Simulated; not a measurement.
# YV2O8K3, PBE: a self-consistent calculation at fixed positions

Program: an electronic-structure code (development build), plane waves with its own PAW datasets. The cell is disordered. It was generated, and needn't be a real material.

## Input

Lengths are in Å, energies in eV and positions fractional. Keys for the starting density, mixing and convergence are left out.

```yaml
crystal:
  lattice:
    - [5.971724, -0.279587, 0.964118]
    - [-0.722349, 6.986153, 0.824397]
    - [-0.024396, -0.641027, 6.072216]
  atoms:
    - { symbol: "Y", position: [0.763524, 0.971717, 0.581031] }
    - { symbol: V, position: [0.219989, 0.141845, 0.709901] }
    - { symbol: V, position: [0.909435, 0.952479, 0.06943] }
    - { symbol: O, position: [0.0526, 0.484586, 0.303973] }
    - { symbol: O, position: [0.588992, 0.110312, 0.073048] }
    - { symbol: O, position: [0.824837, 0.616603, 0.616003] }
    - { symbol: O, position: [0.552637, 0.884278, 0.967889] }
    - { symbol: O, position: [0.019251, 0.763526, 0.757593] }
    - { symbol: O, position: [0.866098, 0.700803, 0.327628] }
    - { symbol: O, position: [0.082967, 0.21422, 0.242848] }
    - { symbol: O, position: [0.028455, 0.648342, 0.069309] }
    - { symbol: K, position: [0.609256, 0.375104, 0.364044] }
    - { symbol: K, position: [0.290186, 0.819445, 0.355303] }
    - { symbol: K, position: [0.415526, 0.532974, 0.892287] }
kpoints:
  mp_grid: { grid: [3, 3, 3], shift: [0.0, 0.5, 0.5] }
magnetization:
  spin_polarized: false
scf:
  occupations: { method: fermi_dirac }
  lower_state_search: "off"
hamiltonian:
  pseudopotentials: { kind: paw }
  xc: pbe
basis:
  ecutwfc: 420
```

## Result

- Free energy: -18805.1747 eV per cell, -1343.2268 eV per atom (its zero depends on the PAW datasets)
- Energy extrapolated to zero smearing: -18804.9047 eV per cell
- Valence electrons: 112
- k-points at the start of the run: 14
- Spin: not polarised

Electrons near each atom are the smooth valence density's integral over a sphere (radii in Å: Y 1.40, V 1.40, O 0.95, K 1.40). The spheres may overlap, only waves up to 11 Å⁻¹ are summed, and the values aren't ionic charges.

| Atom | Electrons |
|---|---|
| Y 1 | 8.76 |
| V 2 | 11.66 |
| V 3 | 11.73 |
| O 4 | 5.31 |
| O 5 | 5.38 |
| O 6 | 5.39 |
| O 7 | 5.44 |
| O 8 | 5.37 |
| O 9 | 5.44 |
| O 10 | 5.33 |
| O 11 | 5.36 |
| K 12 | 7.90 |
| K 13 | 7.93 |
| K 14 | 7.87 |

Long-wave Fourier components of the smooth valence density, as its integral over the cell times exp(-iG·r), in electrons:

| h k l | d, Å | Re | Im |
|---|---|---|---|
| 0 1 0 | 7.010 | 13.2 | 12.6 |
| 0 0 1 | 6.025 | 3.70 | -6.66 |
| 1 0 0 | 5.926 | 15.9 | 4.87 |
| 1 -1 0 | 4.851 | 11.3 | -6.93 |
| 0 1 1 | 4.647 | 6.74 | 9.91 |
| 1 0 1 | 4.616 | 3.81 | -8.56 |
| 0 1 -1 | 4.495 | 7.93 | -2.91 |
| 1 1 0 | 4.258 | -6.91 | 14.5 |
| 1 -1 1 | 3.998 | 2.83 | 26.6 |
| 1 0 -1 | 3.919 | -7.65 | 4.69 |
| 1 1 1 | 3.726 | 6.61 | 7.76 |
| 1 -1 -1 | 3.591 | -1.30 | -3.26 |
| 0 2 0 | 3.505 | 5.37 | -6.37 |
| 1 1 -1 | 3.272 | 2.28 | 15.8 |

This state isn't known to be the ground state.
